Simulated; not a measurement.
# Se4Nd2Rb2, r2SCAN: a self-consistent calculation at fixed positions

Program: an electronic-structure code (development build), plane waves with its own PAW datasets. The cell matches entry 4318772 of the Crystallography Open Database, at 1.010 times its volume per atom.

## Input

Lengths are in Å, energies in eV and positions fractional. Keys for the starting density, mixing and convergence are left out.

```yaml
crystal:
  lattice:
    - [0.0, 2.50417294, 15.83205084]
    - [-2.16867994, -1.25208647, 15.83205084]
    - [2.16867994, -1.25208647, 15.83205084]
  atoms:
    - { symbol: Se, position: [0.11691, 0.11691, 0.11691], spin: 0.0 }
    - { symbol: Se, position: [0.61691, 0.61691, 0.61691], spin: 0.0 }
    - { symbol: Se, position: [0.38309, 0.38309, 0.38309], spin: 0.0 }
    - { symbol: Se, position: [0.88309, 0.88309, 0.88309], spin: 0.0 }
    - { symbol: Nd, position: [0.25, 0.25, 0.25], spin: 3.0 }
    - { symbol: Nd, position: [0.75, 0.75, 0.75], spin: -3.0 }
    - { symbol: Rb, position: [0.0, 0.0, 0.0], spin: 0.0 }
    - { symbol: Rb, position: [0.5, 0.5, 0.5], spin: 0.0 }
kpoints:
  mp_grid: { grid: [5, 5, 5], shift: [0.5, 0.5, 0.5] }
magnetization:
  spin_polarized: true
scf:
  occupations: { method: methfessel_paxton, width: 0.0158 }
hamiltonian:
  pseudopotentials: { kind: paw }
  xc: r2scan
basis:
  ecutwfc: 500
```

## Result

- Free energy: -43175.3863 eV per cell, -5396.9233 eV per atom (its zero depends on the PAW datasets)
- Energy extrapolated to zero smearing: -43175.3863 eV per cell
- Valence electrons: 110
- k-points at the start of the run: 19
- Spin: collinear
- Total spin moment of the cell: about 0.0 μB

Electrons near each atom are the smooth valence density's integral over a sphere (radii in Å: Se 1.40, Nd 1.40, Rb 1.40). The spheres may overlap, only waves up to 11 Å⁻¹ are summed, and the values aren't ionic charges. The spin moments are the program's own, from other spheres that don't overlap.

| Atom | Electrons | Spin moment, μB |
|---|---|---|
| Se 1 | 15.13 | 0.06 |
| Se 2 | 15.13 | -0.06 |
| Se 3 | 15.13 | 0.06 |
| Se 4 | 15.13 | -0.06 |
| Nd 5 | 11.40 | 3.07 |
| Nd 6 | 11.40 | -3.07 |
| Rb 7 | 7.46 | 0.00 |
| Rb 8 | 7.46 | 0.00 |

Long-wave Fourier components of the smooth valence density, as its integral over the cell times exp(-iG·r), in electrons:

| h k l | d, Å | Re | Im |
|---|---|---|---|
| 2 2 2 | 7.916 | -27.0 | 0.00 |
| 4 4 4 | 3.958 | -13.7 | 0.00 |
| 1 1 0 | 3.710 | -0.66 | 0.00 |
| 0 1 1 | 3.710 | -0.66 | 0.00 |
| 1 0 1 | 3.710 | -0.66 | 0.00 |
| 2 1 1 | 3.581 | -21.8 | 0.00 |
| 1 2 1 | 3.581 | -21.8 | 0.00 |
| 1 1 2 | 3.581 | -21.8 | 0.00 |
| 3 3 2 | 3.174 | 64.7 | 0.00 |
| 2 3 3 | 3.174 | 64.7 | 0.00 |
| 3 2 3 | 3.174 | 64.7 | 0.00 |
| 4 3 3 | 2.946 | 16.5 | 0.00 |
| 3 4 3 | 2.946 | 16.5 | 0.00 |
| 3 3 4 | 2.946 | 16.5 | 0.00 |

This state isn't known to be the ground state. An open f shell has many self-consistent states, and a run often ends in a higher one.
